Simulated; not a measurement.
# Ge2Zn2Na4Si, r2SCANh: a self-consistent calculation at fixed positions

Program: an electronic-structure code (development build), plane waves with its own PAW datasets. The cell is a crystal's, with a point defect. It was generated, and needn't be a real material.

## Input

Lengths are in Å, energies in eV and positions fractional. Keys for the starting density, mixing and convergence are left out.

```yaml
crystal:
  lattice:
    - [4.80626, 3.88116, -0.006927]
    - [4.798465, -3.871503, -0.011981]
    - [0.011314, -0.003746, -5.741669]
  atoms:
    - { symbol: Ge, position: [0.75868, 0.220647, 0.744693] }
    - { symbol: Ge, position: [0.229579, 0.751667, 0.205248] }
    - { symbol: Zn, position: [0.534691, 0.481267, 0.043541] }
    - { symbol: Zn, position: [0.469999, 0.486217, 0.50826] }
    - { symbol: Na, position: [0.321698, 0.04544, 0.707537] }
    - { symbol: Na, position: [0.664416, 0.007522, 0.222037] }
    - { symbol: Na, position: [0.014102, 0.340113, 0.294172] }
    - { symbol: Na, position: [0.980771, 0.671759, 0.784597] }
    - { symbol: Si, position: [0.608104, 0.747367, 0.58065] }
kpoints:
  mp_grid: { grid: [2, 2, 2], shift: [0, 0, 0] }
magnetization:
  spin_polarized: false
scf:
  occupations: { method: fermi_dirac, width: 0.0637 }
hamiltonian:
  pseudopotentials: { kind: paw }
  xc: r2scanh
basis:
  ecutwfc: 500
```

## Result

The hybrid ran on the mesh above. Its free energy and density were then corrected to a 3×3×3 mesh, by adding the change that an r2SCAN run showed between the two meshes.

- Free energy: -21845.2781 eV per cell, -2427.2531 eV per atom (its zero depends on the PAW datasets)
- Valence electrons: 92
- k-points at the start of the run: 8
- Spin: not polarised

Electrons near each atom are the smooth valence density's integral over a sphere (radii in Å: Ge 1.40, Zn 1.40, Na 1.40, Si 1.40). The spheres may overlap, only waves up to 11 Å⁻¹ are summed, and the values aren't ionic charges.

| Atom | Electrons |
|---|---|
| Ge 1 | 12.77 |
| Ge 2 | 12.78 |
| Zn 3 | 11.20 |
| Zn 4 | 11.60 |
| Na 5 | 8.36 |
| Na 6 | 8.28 |
| Na 7 | 8.23 |
| Na 8 | 8.31 |
| Si 9 | 3.44 |

Long-wave Fourier components of the smooth valence density, as its integral over the cell times exp(-iG·r), in electrons:

| h k l | d, Å | Re | Im |
|---|---|---|---|
| 1 0 0 | 6.039 | -12.8 | 2.25 |
| 0 1 0 | 6.027 | -11.4 | -1.27 |
| 0 0 1 | 5.742 | -1.13 | -0.49 |
| 1 1 0 | 4.802 | 24.2 | 4.03 |
| 0 1 1 | 4.164 | 10.2 | 9.05 |
| 1 0 1 | 4.164 | -9.01 | 3.56 |
| 1 0 -1 | 4.158 | 12.8 | 1.24 |
| 0 1 -1 | 4.150 | -9.95 | 0.87 |
| 1 -1 0 | 3.876 | -13.2 | -1.04 |
| 1 1 1 | 3.691 | 4.92 | 0.08 |
| 1 1 -1 | 3.677 | 4.26 | 6.63 |
| 1 -1 -1 | 3.215 | -23.0 | -6.84 |
| 1 -1 1 | 3.211 | 15.0 | -3.62 |
| 2 0 0 | 3.019 | 2.58 | -3.10 |

This state isn't known to be the ground state.
